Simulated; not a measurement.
# W2Ge3, r2SCAN: a self-consistent calculation at fixed positions

Program: an electronic-structure code (development build), plane waves with its own PAW datasets. The cell is a crystal's, with a point defect. It was generated, and needn't be a real material.

## Input

Lengths are in Å, energies in eV and positions fractional. Keys for the starting density, mixing and convergence are left out.

```yaml
crystal:
  lattice:
    - [-1.747219, 1.558168, 4.029977]
    - [3.435989, 0.086444, -0.05906]
    - [0.172889, 6.374895, 0.0125]
  atoms:
    - { symbol: W, position: [0.057465, 0.992575, 0.966245] }
    - { symbol: W, position: [0.918348, 0.909188, 0.49038] }
    - { symbol: Ge, position: [0.733064, 0.373562, 0.787838] }
    - { symbol: Ge, position: [0.640547, 0.31788, 0.321205] }
    - { symbol: Ge, position: [0.346706, 0.626103, 0.111177] }
kpoints:
  mp_grid: { grid: [5, 6, 3], shift: [0.5, 0.5, 0.5] }
magnetization:
  spin_polarized: false
scf:
  occupations: { method: fermi_dirac }
  lower_state_search: "off"
hamiltonian:
  pseudopotentials: { kind: paw }
  xc: r2scan
basis:
  ecutwfc: 500
```

## Result

- Free energy: -33699.0526 eV per cell, -6739.8105 eV per atom (its zero depends on the PAW datasets)
- Energy extrapolated to zero smearing: -33698.9962 eV per cell
- Valence electrons: 70
- k-points at the start of the run: 45
- Spin: not polarised

Electrons near each atom are the smooth valence density's integral over a sphere (radii in Å: W 1.40, Ge 1.40). The spheres may overlap, only waves up to 11 Å⁻¹ are summed, and the values aren't ionic charges.

| Atom | Electrons |
|---|---|
| W 1 | 12.44 |
| W 2 | 12.51 |
| Ge 3 | 13.52 |
| Ge 4 | 13.17 |
| Ge 5 | 13.29 |

Long-wave Fourier components of the smooth valence density, as its integral over the cell times exp(-iG·r), in electrons:

| h k l | d, Å | Re | Im |
|---|---|---|---|
| 0 0 1 | 5.905 | 6.83 | -5.41 |
| 1 0 1 | 4.097 | -9.64 | -5.52 |
| 1 0 0 | 3.995 | 2.71 | 11.8 |
| 1 -1 0 | 3.194 | 2.44 | -10.5 |
| 0 1 0 | 3.113 | -3.98 | -4.47 |
| 0 1 1 | 3.016 | -0.66 | 6.30 |
| 1 0 2 | 2.963 | -1.21 | -9.74 |
| 0 0 2 | 2.953 | 0.91 | 6.24 |
| 1 -1 1 | 2.924 | 4.41 | 6.72 |
| 1 0 -1 | 2.851 | 5.34 | -21.5 |
| 1 -1 -1 | 2.707 | -7.28 | 6.76 |
| 0 1 -1 | 2.550 | -6.72 | 1.74 |
| 0 1 2 | 2.397 | 29.8 | 17.4 |
| 1 -1 2 | 2.275 | 32.5 | 8.13 |

This state isn't known to be the ground state.
